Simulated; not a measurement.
# SrN2C2S2, RPBE: a self-consistent calculation at fixed positions

Program: an electronic-structure code (development build), plane waves with its own PAW datasets. The cell is a known structure type with other elements put in, at an estimated volume. It was generated, and needn't be a real material.

## Input

Lengths are in Å, energies in eV and positions fractional. Keys for the starting density, mixing and convergence are left out.

```yaml
crystal:
  lattice:
    - [0.0, 4.191588, 0.0]
    - [5.85002, -2.095794, 0.0]
    - [1.776707, 0.0, -6.473252]
  atoms:
    - { symbol: Sr, position: [0.0, 0.0, 0.0] }
    - { symbol: "N", position: [0.8555, 0.711, 0.8277] }
    - { symbol: "N", position: [0.1445, 0.289, 0.1723] }
    - { symbol: C, position: [0.7535, 0.507, 0.7722] }
    - { symbol: C, position: [0.2465, 0.493, 0.2278] }
    - { symbol: S, position: [0.6257, 0.2514, 0.7279] }
    - { symbol: S, position: [0.3743, 0.7486, 0.2721] }
kpoints:
  mp_grid: { grid: [5, 3, 3], shift: [0.5, 0.5, 0.0] }
magnetization:
  spin_polarized: false
scf:
  occupations: { method: fermi_dirac }
  lower_state_search: "off"
hamiltonian:
  pseudopotentials: { kind: paw }
  xc: rpbe
basis:
  ecutwfc: 420
```

## Result

- Free energy: -6638.4441 eV per cell, -948.3492 eV per atom (its zero depends on the PAW datasets)
- Energy extrapolated to zero smearing: -6638.4441 eV per cell
- Valence electrons: 40
- k-points at the start of the run: 23
- Spin: not polarised

Electrons near each atom are the smooth valence density's integral over a sphere (radii in Å: Sr 1.40, N 1.02, C 1.06, S 1.32). The spheres may overlap, only waves up to 11 Å⁻¹ are summed, and the values aren't ionic charges.

| Atom | Electrons |
|---|---|
| Sr 1 | 8.22 |
| N 2 | 4.99 |
| N 3 | 4.99 |
| C 4 | 4.33 |
| C 5 | 4.33 |
| S 6 | 5.78 |
| S 7 | 5.78 |

Long-wave Fourier components of the smooth valence density, as the integral over the cell of the density times exp(-iG·r), in electrons:

| h k l | d, Å | Re | Im |
|---|---|---|---|
| 0 0 1 | 6.473 | 12.0 | 0.00 |
| 0 1 0 | 5.641 | -1.36 | 0.00 |
| 0 1 1 | 4.951 | 6.09 | 0.00 |
| 1 0 0 | 3.929 | 6.02 | 0.00 |
| 1 -1 0 | 3.929 | 6.02 | 0.00 |
| 0 1 -1 | 3.785 | 4.24 | 0.00 |
| 1 0 1 | 3.505 | -6.55 | 0.00 |
| 1 -1 -1 | 3.505 | -6.55 | 0.00 |
| 0 0 2 | 3.237 | -8.98 | 0.00 |
| 1 0 -1 | 3.229 | 21.5 | 0.00 |
| 1 -1 1 | 3.229 | 21.5 | 0.00 |
| 0 1 2 | 3.196 | 3.21 | 0.00 |
| 0 2 1 | 2.880 | 5.96 | 0.00 |
| 0 2 0 | 2.821 | -2.30 | 0.00 |

This state isn't known to be the ground state.
